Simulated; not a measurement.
# LiCoSe2, a composed functional +U: a self-consistent calculation at fixed positions

Program: an electronic-structure code (development build), plane waves with its own PAW datasets. The cell is a known structure type with other elements put in, at an estimated volume. It was generated, and needn't be a real material.

## Input

Lengths are in Å, energies in eV and positions fractional. Keys for the starting density, mixing and convergence are left out.

```yaml
crystal:
  lattice:
    - [1.73783674, 3.01001952, 0.0]
    - [-1.73783674, 3.01001952, 0.0]
    - [0.0, -2.00668001, 5.78316266]
  atoms:
    - { symbol: Li, position: [0.0, 0.0, 0.0] }
    - { symbol: Co, position: [0.5, 0.5, 0.5] }
    - { symbol: Se, position: [0.2397, 0.2397, 0.7191] }
    - { symbol: Se, position: [0.7603, 0.7603, 0.2809] }
kpoints:
  mp_grid: { grid: [6, 6, 3], shift: [0.5, 0.5, 0.0] }
magnetization:
  spin_polarized: false
scf:
  occupations: { method: fermi_dirac }
  lower_state_search: "off"
hamiltonian:
  pseudopotentials: { kind: paw }
  xc: { exchange: r2scan, correlation: pbe }
  hubbard:
    projectors: all-electron-ortho-atomic
    sites: [{ species: Co, l: d, u_eff: 4.9 }]
basis:
  ecutwfc: 500
```

## Result

- Free energy: -16291.6597 eV per cell, -4072.9149 eV per atom (its zero depends on the PAW datasets)
- Energy extrapolated to zero smearing: -16291.6590 eV per cell
- Valence electrons: 52
- k-points at the start of the run: 33
- Spin: not polarised

Electrons near each atom are the smooth valence density's integral over a sphere (radii in Å: Li 1.40, Co 1.39, Se 1.40). The spheres may overlap, only waves up to 11 Å⁻¹ are summed, and the values aren't ionic charges.

| Atom | Electrons |
|---|---|
| Li 1 | 2.95 |
| Co 2 | 16.98 |
| Se 3 | 15.31 |
| Se 4 | 15.31 |

Eigenvalues of the Hubbard occupation matrices (for one spin):

- Co 2 3d: 0.44 0.44 0.99 0.99 0.99

Long-wave Fourier components of the smooth valence density, as its integral over the cell times exp(-iG·r), in electrons:

| h k l | d, Å | Re | Im |
|---|---|---|---|
| 0 0 1 | 5.783 | -18.5 | 0.00 |
| 0 1 0 | 2.966 | -9.34 | 0.00 |
| 1 0 0 | 2.966 | -9.34 | 0.00 |
| 1 1 -1 | 2.966 | -9.34 | 0.00 |
| 0 0 2 | 2.892 | -5.57 | 0.00 |
| 0 1 -1 | 2.844 | -6.93 | 0.00 |
| 1 0 -1 | 2.844 | -6.93 | 0.00 |
| 1 1 0 | 2.844 | -6.93 | 0.00 |
| 0 1 1 | 2.473 | 31.2 | 0.00 |
| 1 0 1 | 2.473 | 31.2 | 0.00 |
| 1 1 -2 | 2.473 | 31.2 | 0.00 |
| 0 1 -2 | 2.274 | -3.43 | 0.00 |
| 1 0 -2 | 2.274 | -3.43 | 0.00 |
| 1 1 1 | 2.274 | -3.43 | 0.00 |

This state isn't known to be the ground state.
